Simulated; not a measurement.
# Ag2Cd4Ga2S8, a composed functional: a self-consistent calculation at fixed positions

Program: an electronic-structure code (development build), plane waves with its own PAW datasets. The cell is a known structure type with other elements put in, at an estimated volume, with no exact symmetry. It was generated, and needn't be a real material.

## Input

Lengths are in Å, energies in eV and positions fractional. Keys for the starting density, mixing and convergence are left out.

```yaml
crystal:
  lattice:
    - [8.50627061, 0.13526817, -0.05858894]
    - [0.11532425, 6.72243035, -0.17536998]
    - [-0.04751737, -0.16682819, 6.79880716]
  atoms:
    - { symbol: Ag, position: [0.000381, 0.373862, 0.485649] }
    - { symbol: Ag, position: [0.49561, 0.66855, 0.972366] }
    - { symbol: Cd, position: [0.23582, 0.810534, 0.514704] }
    - { symbol: Cd, position: [0.245497, 0.190939, 0.012075] }
    - { symbol: Cd, position: [0.726414, 0.820308, 0.505994] }
    - { symbol: Cd, position: [0.728699, 0.196923, 0.062764] }
    - { symbol: Ga, position: [0.497858, 0.325144, 0.521826] }
    - { symbol: Ga, position: [0.009451, 0.683935, 0.023415] }
    - { symbol: S, position: [0.255544, 0.168968, 0.398038] }
    - { symbol: S, position: [0.250781, 0.836651, 0.90554] }
    - { symbol: S, position: [0.752258, 0.196675, 0.393882] }
    - { symbol: S, position: [0.7443, 0.84348, 0.892581] }
    - { symbol: S, position: [0.981275, 0.675222, 0.341522] }
    - { symbol: S, position: [0.501549, 0.338803, 0.843823] }
    - { symbol: S, position: [0.514032, 0.64564, 0.385486] }
    - { symbol: S, position: [0.001451, 0.34075, 0.890014] }
kpoints:
  mp_grid: { grid: [2, 3, 3], shift: [0.0, 0.5, 0.5] }
magnetization:
  spin_polarized: false
scf:
  occupations: { method: gaussian, width: 0.1366 }
  lower_state_search: "off"
hamiltonian:
  pseudopotentials: { kind: paw }
  xc: { exchange: rpbe, correlation: lyp }
basis:
  ecutwfc: 420
```

## Result

- Free energy: -63067.5102 eV per cell, -3941.7194 eV per atom (its zero depends on the PAW datasets)
- Energy extrapolated to zero smearing: -63067.5102 eV per cell
- Valence electrons: 192
- k-points at the start of the run: 10
- Spin: not polarised

Electrons near each atom are the smooth valence density's integral over a sphere (radii in Å: Ag 1.40, Cd 1.40, Ga 1.40, S 1.32). The spheres may overlap, only waves up to 11 Å⁻¹ are summed, and the values aren't ionic charges.

| Atom | Electrons |
|---|---|
| Ag 1 | 18.15 |
| Ag 2 | 18.19 |
| Cd 3 | 18.62 |
| Cd 4 | 18.76 |
| Cd 5 | 18.79 |
| Cd 6 | 18.82 |
| Ga 7 | 12.10 |
| Ga 8 | 12.00 |
| S 9 | 5.33 |
| S 10 | 5.41 |
| S 11 | 5.48 |
| S 12 | 5.30 |
| S 13 | 5.55 |
| S 14 | 5.51 |
| S 15 | 5.41 |
| S 16 | 5.32 |

Long-wave Fourier components of the smooth valence density, as the integral over the cell of the density times exp(-iG·r), in electrons:

| h k l | d, Å | Re | Im |
|---|---|---|---|
| 1 0 0 | 8.502 | -3.44 | -0.56 |
| 0 0 1 | 6.792 | -1.24 | -4.93 |
| 0 1 0 | 6.713 | -4.97 | 1.53 |
| 1 1 0 | 5.354 | -2.44 | -4.95 |
| 1 0 -1 | 5.339 | -15.8 | 5.36 |
| 1 0 1 | 5.274 | -2.42 | -11.4 |
| 1 -1 0 | 5.188 | -4.49 | 4.46 |
| 0 1 -1 | 4.899 | 10.8 | -12.2 |
| 0 1 1 | 4.659 | -5.34 | -15.0 |
| 1 1 -1 | 4.307 | 4.46 | -1.25 |
| 2 0 0 | 4.251 | -11.4 | -12.6 |
| 1 -1 1 | 4.186 | 6.08 | 7.36 |
| 1 1 1 | 4.110 | 11.1 | -0.52 |
| 1 -1 -1 | 4.062 | 9.07 | -8.14 |

This state isn't known to be the ground state.
